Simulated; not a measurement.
# Sr2Se2, PBE: a self-consistent calculation at fixed positions

Program: an electronic-structure code (development build), plane waves with its own PAW datasets. The cell is disordered. It was generated, and needn't be a real material.

## Input

Lengths are in Å, energies in eV and positions fractional. Keys for the starting density, mixing and convergence are left out.

```yaml
crystal:
  lattice:
    - [4.396812, -1.629427, -0.080404]
    - [0.685666, 5.424039, -0.350505]
    - [-0.757655, -0.616407, 5.119543]
  atoms:
    - { symbol: Sr, position: [0.079726, 0.134227, 0.260587] }
    - { symbol: Sr, position: [0.450232, 0.90719, 0.751458] }
    - { symbol: Se, position: [0.777881, 0.550401, 0.006444] }
    - { symbol: Se, position: [0.714097, 0.486986, 0.486957] }
kpoints:
  mp_grid: { grid: [4, 4, 4], shift: [0.0, 0.5, 0.5] }
magnetization:
  spin_polarized: false
scf:
  occupations: { method: fermi_dirac }
  lower_state_search: "off"
hamiltonian:
  pseudopotentials: { kind: paw }
  xc: pbe
basis:
  ecutwfc: 420
```

## Result

- Free energy: -18029.4779 eV per cell, -4507.3695 eV per atom (its zero depends on the PAW datasets)
- Energy extrapolated to zero smearing: -18029.4238 eV per cell
- Valence electrons: 52
- k-points at the start of the run: 32
- Spin: not polarised

Electrons near each atom are the smooth valence density's integral over a sphere (radii in Å: Sr 1.40, Se 1.40). The spheres may overlap, only waves up to 11 Å⁻¹ are summed, and the values aren't ionic charges.

| Atom | Electrons |
|---|---|
| Sr 1 | 8.06 |
| Sr 2 | 8.04 |
| Se 3 | 15.00 |
| Se 4 | 15.06 |

Long-wave Fourier components of the smooth valence density, as the integral over the cell of the density times exp(-iG·r), in electrons:

| h k l | d, Å | Re | Im |
|---|---|---|---|
| 0 1 0 | 5.193 | -16.2 | 1.76 |
| 0 0 1 | 5.039 | -0.35 | -1.67 |
| 1 0 0 | 4.507 | -1.10 | 20.9 |
| 0 1 -1 | 4.123 | 8.31 | 2.82 |
| 1 -1 0 | 3.935 | 3.55 | -21.3 |
| 1 0 -1 | 3.672 | 4.03 | 10.4 |
| 0 1 1 | 3.260 | -6.14 | 7.12 |
| 1 -1 1 | 3.150 | -1.41 | -9.49 |
| 1 0 1 | 3.115 | 4.66 | -8.36 |
| 1 -1 -1 | 3.055 | 0.67 | 8.96 |
| 1 1 0 | 3.042 | -3.70 | -28.3 |
| 1 1 -1 | 2.945 | -6.35 | 4.90 |
| 0 2 0 | 2.597 | 18.4 | -4.44 |
| 0 2 -1 | 2.561 | 5.60 | -7.83 |

This state isn't known to be the ground state.
